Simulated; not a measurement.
# Cs2Gd2Zn2Se6Mg, PBE: a self-consistent calculation at fixed positions

Program: an electronic-structure code (development build), plane waves with its own PAW datasets. The cell is a crystal's, with a point defect. It was generated, and needn't be a real material.

## Input

Lengths are in Å, energies in eV and positions fractional. Keys for the starting density, mixing and convergence are left out.

```yaml
crystal:
  lattice:
    - [4.388875, 0.081927, 0.125449]
    - [2.039513, -7.946585, -0.063874]
    - [-0.331316, -0.176811, -11.333549]
  atoms:
    - { symbol: Cs, position: [0.761159, 0.514243, 0.751403] }
    - { symbol: Cs, position: [0.254803, 0.476963, 0.252355] }
    - { symbol: Gd, position: [0.998707, 0.997183, 0.006614] }
    - { symbol: Gd, position: [0.015575, 0.000158, 0.500609] }
    - { symbol: Zn, position: [0.46683, 0.079889, 0.746269] }
    - { symbol: Zn, position: [0.530916, 0.90389, 0.249188] }
    - { symbol: Se, position: [0.403881, 0.247615, 0.946728] }
    - { symbol: Se, position: [0.620086, 0.760297, 0.442628] }
    - { symbol: Se, position: [0.607398, 0.759639, 0.06355] }
    - { symbol: Se, position: [0.380328, 0.248748, 0.552163] }
    - { symbol: Se, position: [0.055201, 0.89011, 0.745213] }
    - { symbol: Se, position: [0.927684, 0.108985, 0.253251] }
    - { symbol: Mg, position: [0.919419, 0.365285, 0.470937] }
kpoints:
  mp_grid: { grid: [4, 3, 2], shift: [0.5, 0.5, 0.5] }
magnetization:
  spin_polarized: false
scf:
  occupations: { method: fermi_dirac }
  lower_state_search: "off"
hamiltonian:
  pseudopotentials: { kind: paw }
  xc: pbe
basis:
  ecutwfc: 420
```

## Result

- Free energy: -71382.4203 eV per cell, -5490.9554 eV per atom (its zero depends on the PAW datasets)
- Energy extrapolated to zero smearing: -71381.5082 eV per cell
- Valence electrons: 184
- k-points at the start of the run: 12
- Spin: not polarised

Electrons near each atom are the smooth valence density's integral over a sphere (radii in Å: Cs 1.40, Gd 1.40, Zn 1.40, Se 1.40, Mg 1.40). The spheres may overlap, only waves up to 11 Å⁻¹ are summed, and the values aren't ionic charges.

| Atom | Electrons |
|---|---|
| Cs 1 | 6.69 |
| Cs 2 | 6.70 |
| Gd 3 | 15.77 |
| Gd 4 | 15.89 |
| Zn 5 | 11.07 |
| Zn 6 | 11.19 |
| Se 7 | 14.97 |
| Se 8 | 15.04 |
| Se 9 | 15.05 |
| Se 10 | 15.24 |
| Se 11 | 15.04 |
| Se 12 | 15.03 |
| Mg 13 | 9.20 |

Long-wave Fourier components of the smooth valence density, as its integral over the cell times exp(-iG·r), in electrons:

| h k l | d, Å | Re | Im |
|---|---|---|---|
| 0 0 1 | 11.316 | -10.7 | -3.84 |
| 0 1 0 | 7.981 | 56.4 | -6.08 |
| 0 1 1 | 6.615 | 15.6 | 7.15 |
| 0 1 -1 | 6.432 | -5.38 | 6.31 |
| 0 0 2 | 5.658 | 19.0 | 0.60 |
| 0 1 2 | 4.682 | 0.98 | -12.1 |
| 0 1 -2 | 4.552 | -7.31 | -3.85 |
| 1 0 0 | 4.265 | -1.43 | 4.61 |
| 1 1 0 | 4.186 | -4.82 | -6.95 |
| 1 0 -1 | 4.077 | -25.5 | -1.64 |
| 0 2 0 | 3.990 | -3.81 | 12.2 |
| 1 1 -1 | 3.987 | 22.5 | 9.24 |
| 1 0 1 | 3.910 | 7.78 | -1.59 |
| 1 1 1 | 3.868 | -15.8 | 9.50 |

This state isn't known to be the ground state.
